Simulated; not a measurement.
# Cd4Br8Cl, a composed functional: a self-consistent calculation at fixed positions

Program: an electronic-structure code (development build), plane waves with its own PAW datasets. The cell is a crystal's, with a point defect. It was generated, and needn't be a real material.

## Input

Lengths are in Å, energies in eV and positions fractional. Keys for the starting density, mixing and convergence are left out.

```yaml
crystal:
  lattice:
    - [4.316596, 7.255025, -0.032166]
    - [-3.916504, 7.024032, 0.099166]
    - [-0.17014, -2.349367, 6.507789]
  atoms:
    - { symbol: Cd, position: [0.017632, 0.98859, 0.001094] }
    - { symbol: Cd, position: [0.994411, 0.504087, 0.984645] }
    - { symbol: Cd, position: [0.505117, 0.994509, 0.001031] }
    - { symbol: Cd, position: [0.505243, 0.508497, 0.008822] }
    - { symbol: Br, position: [0.146724, 0.112305, 0.761003] }
    - { symbol: Br, position: [0.132614, 0.623246, 0.735935] }
    - { symbol: Br, position: [0.628432, 0.132872, 0.760476] }
    - { symbol: Br, position: [0.633033, 0.635233, 0.768654] }
    - { symbol: Br, position: [0.374153, 0.380577, 0.246058] }
    - { symbol: Br, position: [0.387173, 0.872148, 0.238136] }
    - { symbol: Br, position: [0.865188, 0.388453, 0.241781] }
    - { symbol: Br, position: [0.872165, 0.876863, 0.26102] }
    - { symbol: Cl, position: [0.214539, 0.260303, 0.459352] }
kpoints:
  mp_grid: { grid: [3, 3, 3], shift: [0.5, 0.0, 0.5] }
magnetization:
  spin_polarized: false
scf:
  occupations: { method: fermi_dirac, width: 0.0532 }
  lower_state_search: "off"
hamiltonian:
  pseudopotentials: { kind: paw }
  xc:
    exchange: { pbe: { weight: 1.0, kappa: 0.493, mu: 0.2509 } }
    correlation: lyp
basis:
  ecutwfc: 420
```

## Result

- Free energy: -56471.9235 eV per cell, -4343.9941 eV per atom (its zero depends on the PAW datasets)
- Energy extrapolated to zero smearing: -56471.8832 eV per cell
- Valence electrons: 143
- k-points at the start of the run: 14
- Spin: not polarised

Electrons near each atom are the smooth valence density's integral over a sphere (radii in Å: Cd 1.40, Br 1.40, Cl 1.28). The spheres may overlap, only waves up to 11 Å⁻¹ are summed, and the values aren't ionic charges.

| Atom | Electrons |
|---|---|
| Cd 1 | 18.50 |
| Cd 2 | 18.50 |
| Cd 3 | 18.57 |
| Cd 4 | 18.58 |
| Br 5 | 6.02 |
| Br 6 | 5.99 |
| Br 7 | 6.00 |
| Br 8 | 6.05 |
| Br 9 | 6.00 |
| Br 10 | 6.04 |
| Br 11 | 6.01 |
| Br 12 | 5.99 |
| Cl 13 | 6.11 |

Long-wave Fourier components of the smooth valence density, as its integral over the cell times exp(-iG·r), in electrons:

| h k l | d, Å | Re | Im |
|---|---|---|---|
| 1 0 0 | 7.148 | 0.09 | -6.02 |
| 0 1 0 | 6.886 | -0.56 | -1.86 |
| 1 1 0 | 6.722 | -6.78 | -3.30 |
| 0 0 1 | 6.516 | 67.4 | -1.08 |
| 1 1 -1 | 5.731 | 5.74 | -2.34 |
| 1 0 -1 | 5.399 | -2.15 | 3.08 |
| 0 1 -1 | 5.115 | 1.72 | 7.92 |
| 0 1 1 | 4.426 | -0.57 | 7.33 |
| 1 0 1 | 4.388 | -2.75 | 7.21 |
| 1 -1 0 | 4.110 | 4.51 | -1.76 |
| 1 1 1 | 4.051 | 4.23 | -4.28 |
| 2 1 -1 | 4.023 | 0.12 | -5.51 |
| 2 1 0 | 4.006 | -1.53 | 3.29 |
| 1 2 0 | 3.867 | 0.54 | 5.51 |

This state isn't known to be the ground state.
